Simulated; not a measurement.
# YS2, PBE: a self-consistent calculation at fixed positions

Program: an electronic-structure code (development build), plane waves with its own PAW datasets. The cell is a crystal's, with a point defect. It was generated, and needn't be a real material.

## Input

Lengths are in Å, energies in eV and positions fractional. Keys for the starting density, mixing and convergence are left out.

```yaml
crystal:
  lattice:
    - [3.955365, -0.008818, 0.014093]
    - [-1.98532, 3.452463, 0.000659]
    - [0.030654, -2.28256, 7.213367]
  atoms:
    - { symbol: "Y", position: [0.512315, 0.041596, 0.499191] }
    - { symbol: S, position: [0.213666, 0.501372, 0.705753] }
    - { symbol: S, position: [0.738233, 0.480329, 0.319115] }
kpoints:
  mp_grid: { grid: [5, 6, 3], shift: [0.5, 0.5, 0.5] }
magnetization:
  spin_polarized: false
scf:
  occupations: { method: fermi_dirac }
  lower_state_search: "off"
hamiltonian:
  pseudopotentials: { kind: paw }
  xc: pbe
basis:
  ecutwfc: 420
```

## Result

- Free energy: -5656.2330 eV per cell, -1885.4110 eV per atom (its zero depends on the PAW datasets)
- Energy extrapolated to zero smearing: -5656.1790 eV per cell
- Valence electrons: 23
- k-points at the start of the run: 45
- Spin: not polarised

Electrons near each atom are the smooth valence density's integral over a sphere (radii in Å: Y 1.40, S 1.32). The spheres may overlap, only waves up to 11 Å⁻¹ are summed, and the values aren't ionic charges.

| Atom | Electrons |
|---|---|
| Y 1 | 9.05 |
| S 2 | 5.21 |
| S 3 | 5.38 |

Long-wave Fourier components of the smooth valence density, as the integral over the cell of the density times exp(-iG·r), in electrons:

| h k l | d, Å | Re | Im |
|---|---|---|---|
| 0 0 1 | 7.218 | -12.9 | 0.24 |
| 0 0 2 | 3.609 | 1.34 | 0.87 |
| 0 1 -1 | 3.403 | -3.03 | 1.94 |
| 1 -1 0 | 3.393 | -6.73 | -1.23 |
| 1 0 0 | 3.387 | -5.40 | 0.61 |
| 0 1 0 | 3.290 | -0.47 | -1.89 |
| 1 -1 1 | 3.280 | 0.37 | 1.03 |
| 1 0 -1 | 3.257 | 0.12 | -1.81 |
| 1 0 1 | 2.905 | 9.52 | -0.05 |
| 0 1 -2 | 2.902 | 8.21 | -0.59 |
| 1 -1 -1 | 2.897 | 9.74 | 1.73 |
| 0 1 1 | 2.704 | -3.17 | 1.24 |
| 1 -1 2 | 2.698 | -1.19 | -1.11 |
| 1 0 -2 | 2.675 | -2.08 | 1.21 |

This state isn't known to be the ground state.
